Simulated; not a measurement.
# NdAu, PBE: a self-consistent calculation at fixed positions

Program: an electronic-structure code (development build), plane waves with its own PAW datasets. The cell is strained, with displaced atoms. It was generated, and needn't be a real material.

## Input

Lengths are in Å, energies in eV and positions fractional. Keys for the starting density, mixing and convergence are left out.

```yaml
crystal:
  lattice:
    - [3.709598, 0.004722, 0.047116]
    - [0.004722, 3.699345, 0.033252]
    - [0.047116, 0.033252, 3.601539]
  atoms:
    - { symbol: Nd, position: [0.493654, 0.478926, 0.44862] }
    - { symbol: Au, position: [0.908718, 0.061703, 0.061944] }
kpoints:
  mp_grid: { grid: [5, 5, 5], shift: [0.5, 0.0, 0.0] }
magnetization:
  spin_polarized: false
scf:
  occupations: { method: fermi_dirac }
  lower_state_search: "off"
hamiltonian:
  pseudopotentials: { kind: paw }
  xc: pbe
basis:
  ecutwfc: 420
```

## Result

- Free energy: -20479.6587 eV per cell, -10239.8294 eV per atom (its zero depends on the PAW datasets)
- Energy extrapolated to zero smearing: -20479.3660 eV per cell
- Valence electrons: 33
- k-points at the start of the run: 63
- Spin: not polarised

Electrons near each atom are the smooth valence density's integral over a sphere (radii in Å: Nd 1.40, Au 1.40). The spheres may overlap, only waves up to 11 Å⁻¹ are summed, and the values aren't ionic charges.

| Atom | Electrons |
|---|---|
| Nd 1 | 11.67 |
| Au 2 | 17.98 |

Long-wave Fourier components of the smooth valence density, as its integral over the cell times exp(-iG·r), in electrons:

| h k l | d, Å | Re | Im |
|---|---|---|---|
| 1 0 0 | 3.709 | 3.31 | 7.17 |
| 0 1 0 | 3.699 | 4.56 | -6.31 |
| 0 0 1 | 3.600 | 4.89 | -7.71 |
| 1 1 0 | 2.622 | 15.4 | 2.82 |
| 1 0 1 | 2.617 | 15.1 | 3.79 |
| 1 -1 0 | 2.616 | 11.2 | 7.86 |
| 0 1 1 | 2.604 | 12.0 | -4.76 |
| 0 1 -1 | 2.557 | 15.0 | -0.97 |
| 1 0 -1 | 2.551 | 10.6 | 6.68 |
| 1 1 1 | 2.151 | 4.27 | -3.42 |
| 1 -1 1 | 2.122 | 2.80 | 3.30 |
| 1 -1 -1 | 2.111 | -1.77 | 8.89 |
| 1 1 -1 | 2.089 | 2.69 | 4.61 |
| 2 0 0 | 1.854 | 4.98 | 5.78 |

This state isn't known to be the ground state.
